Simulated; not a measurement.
# Ru2As4, PBE: a self-consistent calculation at fixed positions

Program: an electronic-structure code (development build), plane waves with its own PAW datasets. The cell is strained, with displaced atoms. It was generated, and needn't be a real material.

## Input

Lengths are in Å, energies in eV and positions fractional. Keys for the starting density, mixing and convergence are left out.

```yaml
crystal:
  lattice:
    - [5.554591, -0.086178, -0.058842]
    - [-0.098173, 6.085374, 0.074759]
    - [-0.032181, 0.03589, 3.068397]
  atoms:
    - { symbol: Ru, position: [0.982724, 0.012411, 0.949828] }
    - { symbol: Ru, position: [0.497782, 0.504225, 0.518779] }
    - { symbol: As, position: [0.168051, 0.385561, 0.962753] }
    - { symbol: As, position: [0.823054, 0.643921, 0.007171] }
    - { symbol: As, position: [0.674142, 0.12418, 0.517434] }
    - { symbol: As, position: [0.318419, 0.87355, 0.562651] }
kpoints:
  mp_grid: { grid: [3, 3, 6], shift: [0.0, 0.0, 0.0] }
magnetization:
  spin_polarized: false
scf:
  occupations: { method: fermi_dirac }
  lower_state_search: "off"
hamiltonian:
  pseudopotentials: { kind: paw }
  xc: pbe
basis:
  ecutwfc: 420
```

## Result

- Free energy: -31183.5235 eV per cell, -5197.2539 eV per atom (its zero depends on the PAW datasets)
- Energy extrapolated to zero smearing: -31183.5084 eV per cell
- Valence electrons: 92
- k-points at the start of the run: 28
- Spin: not polarised

Electrons near each atom are the smooth valence density's integral over a sphere (radii in Å: Ru 1.40, As 1.40). The spheres may overlap, only waves up to 11 Å⁻¹ are summed, and the values aren't ionic charges.

| Atom | Electrons |
|---|---|
| Ru 1 | 15.52 |
| Ru 2 | 15.37 |
| As 3 | 14.25 |
| As 4 | 14.27 |
| As 5 | 14.36 |
| As 6 | 14.18 |

Long-wave Fourier components of the smooth valence density, as its integral over the cell times exp(-iG·r), in electrons:

| h k l | d, Å | Re | Im |
|---|---|---|---|
| 0 1 0 | 6.082 | 0.49 | 1.10 |
| 1 0 0 | 5.552 | 0.70 | 1.38 |
| 1 -1 0 | 4.166 | 9.15 | 3.31 |
| 1 1 0 | 4.038 | 9.04 | 1.93 |
| 0 0 1 | 3.067 | 0.13 | 11.2 |
| 0 2 0 | 3.041 | 18.1 | -1.85 |
| 2 0 0 | 2.776 | -4.71 | 1.08 |
| 0 1 1 | 2.765 | -8.15 | 4.48 |
| 0 1 -1 | 2.713 | -8.37 | -2.73 |
| 1 0 -1 | 2.708 | 29.2 | 0.48 |
| 1 -2 0 | 2.703 | -33.3 | -2.04 |
| 1 0 1 | 2.662 | 37.3 | 1.67 |
| 1 2 0 | 2.633 | 31.8 | -1.86 |
| 2 -1 0 | 2.556 | 19.3 | 4.62 |

This state isn't known to be the ground state.
